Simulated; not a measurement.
# Zn2YbNa, a composed functional: a self-consistent calculation at fixed positions

Program: an electronic-structure code (development build), plane waves with its own PAW datasets. The cell is a known structure type with other elements put in, at an estimated volume. It was generated, and needn't be a real material.

## Input

Lengths are in Å, energies in eV and positions fractional. Keys for the starting density, mixing and convergence are left out.

```yaml
crystal:
  lattice:
    - [3.754143, 0.0, 0.0]
    - [-1.877071, 3.251184, 0.0]
    - [-1.877071, 1.083728, 6.400928]
  atoms:
    - { symbol: Zn, position: [0.26, 0.74, 0.78] }
    - { symbol: Zn, position: [0.74, 0.26, 0.22] }
    - { symbol: Yb, position: [0.0, 0.0, 0.0] }
    - { symbol: Na, position: [0.5, 0.5, 0.5] }
kpoints:
  mp_grid: { grid: [6, 6, 3], shift: [0.0, 0.0, 0.5] }
magnetization:
  spin_polarized: false
scf:
  occupations: { method: methfessel_paxton, width: 0.1436 }
  lower_state_search: "off"
hamiltonian:
  pseudopotentials: { kind: paw }
  xc:
    exchange: { pbe: { weight: 1.0, kappa: 0.505, mu: 0.1688 } }
    correlation: pbe
basis:
  ecutwfc: 420
```

## Result

- Free energy: -21780.0404 eV per cell, -5445.0101 eV per atom (its zero depends on the PAW datasets)
- Energy extrapolated to zero smearing: -21780.0552 eV per cell
- Valence electrons: 57
- k-points at the start of the run: 34
- Spin: not polarised

Electrons near each atom are the smooth valence density's integral over a sphere (radii in Å: Zn 1.40, Yb 1.40, Na 1.40). The spheres may overlap, only waves up to 11 Å⁻¹ are summed, and the values aren't ionic charges.

| Atom | Electrons |
|---|---|
| Zn 1 | 11.38 |
| Zn 2 | 11.38 |
| Yb 3 | 22.43 |
| Na 4 | 8.44 |

Long-wave Fourier components of the smooth valence density, as its integral over the cell times exp(-iG·r), in electrons:

| h k l | d, Å | Re | Im |
|---|---|---|---|
| 0 0 1 | 6.401 | 17.6 | 0.00 |
| 0 1 0 | 3.206 | 9.05 | 0.00 |
| 1 0 0 | 3.206 | 9.05 | 0.00 |
| 1 -1 -1 | 3.206 | 9.05 | 0.00 |
| 0 0 2 | 3.200 | 7.74 | 0.00 |
| 0 1 1 | 3.079 | 6.46 | 0.00 |
| 1 0 -1 | 3.079 | 6.46 | 0.00 |
| 1 -1 0 | 3.079 | 6.46 | 0.00 |
| 0 1 -1 | 2.692 | 36.8 | 0.00 |
| 1 0 1 | 2.692 | 36.8 | 0.00 |
| 1 -1 -2 | 2.692 | 36.8 | 0.00 |
| 0 1 2 | 2.481 | 3.73 | 0.00 |
| 1 0 -2 | 2.481 | 3.73 | 0.00 |
| 1 -1 1 | 2.481 | 3.73 | 0.00 |

This state isn't known to be the ground state.
